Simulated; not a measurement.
# Eu2F4, PBE +U: a self-consistent calculation at fixed positions

Program: an electronic-structure code (development build), plane waves with its own PAW datasets. The cell is a known structure type with other elements put in, at an estimated volume. It was generated, and needn't be a real material.

## Input

Lengths are in Å, energies in eV and positions fractional. Keys for the starting density, mixing and convergence are left out.

```yaml
crystal:
  lattice:
    - [2.93662425, 2.93662425, 0.0]
    - [-2.93662425, 2.93662425, 0.0]
    - [0.0, 0.0, 5.87324849]
  atoms:
    - { symbol: Eu, position: [0.0, 0.0, 0.0], spin: 7.0 }
    - { symbol: Eu, position: [0.5, 0.5, 0.5], spin: -7.0 }
    - { symbol: F, position: [0.5, 0.0, 0.25] }
    - { symbol: F, position: [0.0, 0.5, 0.75] }
    - { symbol: F, position: [0.5, 0.0, 0.75] }
    - { symbol: F, position: [0.0, 0.5, 0.25] }
kpoints:
  mp_grid: { grid: [4, 4, 3], shift: [0.5, 0.5, 0.5] }
magnetization:
  spin_polarized: true
scf:
  occupations: { method: fermi_dirac, width: 0.0212 }
hamiltonian:
  pseudopotentials: { kind: paw }
  xc: pbe
  hubbard:
    projectors: all-electron-ortho-atomic
    sites: [{ species: Eu, l: f, u_eff: 6.21 }]
basis:
  ecutwfc: 420
```

## Result

- Free energy: -20777.6477 eV per cell, -3462.9413 eV per atom (its zero depends on the PAW datasets)
- Energy extrapolated to zero smearing: -20777.6477 eV per cell
- Valence electrons: 62
- k-points at the start of the run: 6
- Spin: collinear
- Total spin moment of the cell: about 0.0 μB

Electrons near each atom are the smooth valence density's integral over a sphere (radii in Å: Eu 1.40, F 0.96). The spheres may overlap, only waves up to 11 Å⁻¹ are summed, and the values aren't ionic charges. The spin moments are the program's own, from other spheres that don't overlap.

| Atom | Electrons | Spin moment, μB |
|---|---|---|
| Eu 1 | 14.86 | 6.79 |
| Eu 2 | 14.86 | -6.79 |
| F 3 | 6.72 | 0.00 |
| F 4 | 6.72 | 0.00 |
| F 5 | 6.72 | 0.00 |
| F 6 | 6.72 | 0.00 |

Long-wave Fourier components of the smooth valence density, as its integral over the cell times exp(-iG·r), in electrons:

| h k l | d, Å | Re | Im |
|---|---|---|---|
| 0 1 1 | 3.391 | 21.8 | 0.00 |
| 0 1 -1 | 3.391 | 21.8 | 0.00 |
| 1 0 1 | 3.391 | 21.8 | 0.00 |
| 1 0 -1 | 3.391 | 21.8 | 0.00 |
| 1 1 0 | 2.937 | -2.57 | 0.00 |
| 1 -1 0 | 2.937 | -2.57 | 0.00 |
| 0 0 2 | 2.937 | -2.57 | 0.00 |
| 0 2 0 | 2.076 | 29.6 | 0.00 |
| 2 0 0 | 2.076 | 29.6 | 0.00 |
| 1 1 2 | 2.076 | 29.6 | 0.00 |
| 1 1 -2 | 2.076 | 29.6 | 0.00 |
| 1 -1 2 | 2.076 | 29.6 | 0.00 |
| 1 -1 -2 | 2.076 | 29.6 | 0.00 |
| 1 2 1 | 1.771 | 9.81 | 0.00 |

This state isn't known to be the ground state.
